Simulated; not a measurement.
# Ho2Tl4S8Br2, r2SCAN: a self-consistent calculation at fixed positions

Program: an electronic-structure code (development build), plane waves with its own PAW datasets. The cell is a known structure type with other elements put in, at an estimated volume. It was generated, and needn't be a real material.

## Input

Lengths are in Å, energies in eV and positions fractional. Keys for the starting density, mixing and convergence are left out.

```yaml
crystal:
  lattice:
    - [0.0, 3.912601, 0.0]
    - [10.207468, -1.956301, 0.0]
    - [-4.464534, 1.956301, -10.305318]
  atoms:
    - { symbol: Ho, position: [0.33668, 0.10714, 0.43378] }
    - { symbol: Ho, position: [0.66332, 0.89286, 0.56622] }
    - { symbol: Tl, position: [0.04659, 0.31008, 0.2169] }
    - { symbol: Tl, position: [0.95341, 0.68992, 0.7831] }
    - { symbol: Tl, position: [0.70494, 0.31292, 0.90304] }
    - { symbol: Tl, position: [0.29506, 0.68708, 0.09696] }
    - { symbol: S, position: [0.2123, 0.0764, 0.6518] }
    - { symbol: S, position: [0.7877, 0.9236, 0.3482] }
    - { symbol: S, position: [0.3195, 0.5075, 0.8685] }
    - { symbol: S, position: [0.6805, 0.4925, 0.1315] }
    - { symbol: S, position: [0.1013, 0.1779, 0.9753] }
    - { symbol: S, position: [0.8987, 0.8221, 0.0247] }
    - { symbol: S, position: [0.4634, 0.139, 0.2122] }
    - { symbol: S, position: [0.5366, 0.861, 0.7878] }
    - { symbol: Br, position: [0.89602, 0.32676, 0.53472] }
    - { symbol: Br, position: [0.10398, 0.67324, 0.46528] }
kpoints:
  mp_grid: { grid: [5, 2, 2], shift: [0.0, 0.5, 0.0] }
magnetization:
  spin_polarized: false
scf:
  occupations: { method: fermi_dirac }
  lower_state_search: standard
hamiltonian:
  pseudopotentials: { kind: paw }
  xc: r2scan
basis:
  ecutwfc: 500
```

## Result

- Free energy: -81332.7111 eV per cell, -5083.2944 eV per atom (its zero depends on the PAW datasets)
- Energy extrapolated to zero smearing: -81332.3453 eV per cell
- Valence electrons: 156
- k-points at the start of the run: 10
- Spin: not polarised

Electrons near each atom are the smooth valence density's integral over a sphere (radii in Å: Ho 1.40, Tl 1.40, S 1.32, Br 1.40). The spheres may overlap, only waves up to 11 Å⁻¹ are summed, and the values aren't ionic charges.

| Atom | Electrons |
|---|---|
| Ho 1 | 18.96 |
| Ho 2 | 18.96 |
| Tl 3 | 11.21 |
| Tl 4 | 11.21 |
| Tl 5 | 11.18 |
| Tl 6 | 11.18 |
| S 7 | 5.43 |
| S 8 | 5.43 |
| S 9 | 5.21 |
| S 10 | 5.21 |
| S 11 | 5.20 |
| S 12 | 5.20 |
| S 13 | 5.25 |
| S 14 | 5.25 |
| Br 15 | 6.13 |
| Br 16 | 6.13 |

Long-wave Fourier components of the smooth valence density, as its integral over the cell times exp(-iG·r), in electrons:

| h k l | d, Å | Re | Im |
|---|---|---|---|
| 0 0 1 | 10.305 | -9.45 | 0.00 |
| 0 1 0 | 9.366 | 17.7 | 0.00 |
| 0 1 -1 | 8.916 | -18.9 | 0.00 |
| 0 1 1 | 5.867 | -52.8 | 0.00 |
| 0 1 -2 | 5.539 | -2.21 | 0.00 |
| 0 0 2 | 5.153 | 18.4 | 0.00 |
| 0 2 -1 | 5.094 | -7.54 | 0.00 |
| 0 2 0 | 4.683 | -18.8 | 0.00 |
| 0 2 -2 | 4.458 | -10.2 | 0.00 |
| 0 1 2 | 3.906 | 29.4 | 0.00 |
| 1 0 0 | 3.822 | -0.67 | 0.00 |
| 1 -1 1 | 3.822 | -0.67 | 0.00 |
| 0 1 -3 | 3.741 | -9.27 | 0.00 |
| 0 2 1 | 3.740 | -26.0 | 0.00 |

This state isn't known to be the ground state.
